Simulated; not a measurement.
# Ca6Ge2O2, r2SCAN: a self-consistent calculation at fixed positions

Program: an electronic-structure code (development build), plane waves with its own PAW datasets. The cell is strained, with displaced atoms. It was generated, and needn't be a real material.

## Input

Lengths are in Å, energies in eV and positions fractional. Keys for the starting density, mixing and convergence are left out.

```yaml
crystal:
  lattice:
    - [-3.201446, 3.196188, 4.553399]
    - [3.204971, -3.167772, 4.535799]
    - [3.266329, 3.232655, -4.533306]
  atoms:
    - { symbol: Ca, position: [0.201507, 0.231071, 0.969098] }
    - { symbol: Ca, position: [0.735368, 0.742635, 0.992774] }
    - { symbol: Ca, position: [0.245434, 0.287835, 0.500943] }
    - { symbol: Ca, position: [0.248012, 0.732616, 0.964994] }
    - { symbol: Ca, position: [0.75186, 0.745366, 0.534826] }
    - { symbol: Ca, position: [0.713937, 0.22126, 0.958573] }
    - { symbol: Ge, position: [0.235187, 0.732276, 0.463374] }
    - { symbol: Ge, position: [0.730224, 0.191005, 0.474174] }
    - { symbol: O, position: [0.011822, 0.973059, 0.023745] }
    - { symbol: O, position: [0.5475, 0.53009, 0.035116] }
kpoints:
  mp_grid: { grid: [4, 4, 4], shift: [0.5, 0.0, 0.5] }
magnetization:
  spin_polarized: false
scf:
  occupations: { method: fermi_dirac }
  lower_state_search: "off"
hamiltonian:
  pseudopotentials: { kind: paw }
  xc: r2scan
basis:
  ecutwfc: 500
```

## Result

- Free energy: -20683.0437 eV per cell, -2068.3044 eV per atom (its zero depends on the PAW datasets)
- Energy extrapolated to zero smearing: -20683.0427 eV per cell
- Valence electrons: 100
- k-points at the start of the run: 32
- Spin: not polarised

Electrons near each atom are the smooth valence density's integral over a sphere (radii in Å: Ca 1.40, Ge 1.40, O 0.95). The spheres may overlap, only waves up to 11 Å⁻¹ are summed, and the values aren't ionic charges.

| Atom | Electrons |
|---|---|
| Ca 1 | 8.58 |
| Ca 2 | 8.89 |
| Ca 3 | 8.63 |
| Ca 4 | 8.71 |
| Ca 5 | 8.66 |
| Ca 6 | 8.65 |
| Ge 7 | 13.03 |
| Ge 8 | 13.03 |
| O 9 | 5.80 |
| O 10 | 5.78 |

Long-wave Fourier components of the smooth valence density, as the integral over the cell of the density times exp(-iG·r), in electrons:

| h k l | d, Å | Re | Im |
|---|---|---|---|
| 0 1 0 | 5.273 | 2.16 | 3.19 |
| 1 0 -1 | 5.269 | 1.72 | 1.16 |
| 1 0 0 | 5.263 | 0.13 | 1.38 |
| 0 1 -1 | 5.233 | -0.91 | 1.49 |
| 0 0 1 | 4.607 | 1.65 | 0.30 |
| 1 1 -1 | 4.545 | 1.78 | -5.52 |
| 1 -1 0 | 4.515 | 1.56 | 4.93 |
| 1 1 0 | 3.243 | 16.2 | 6.00 |
| 1 -1 -1 | 3.235 | 17.6 | -6.07 |
| 1 1 -2 | 3.227 | 17.5 | -3.68 |
| 1 -1 1 | 3.214 | 17.3 | -1.98 |
| 2 0 -1 | 3.209 | 18.2 | -3.05 |
| 0 2 -1 | 3.197 | 14.8 | 4.81 |
| 0 1 1 | 2.777 | 0.72 | 1.54 |

This state isn't known to be the ground state.
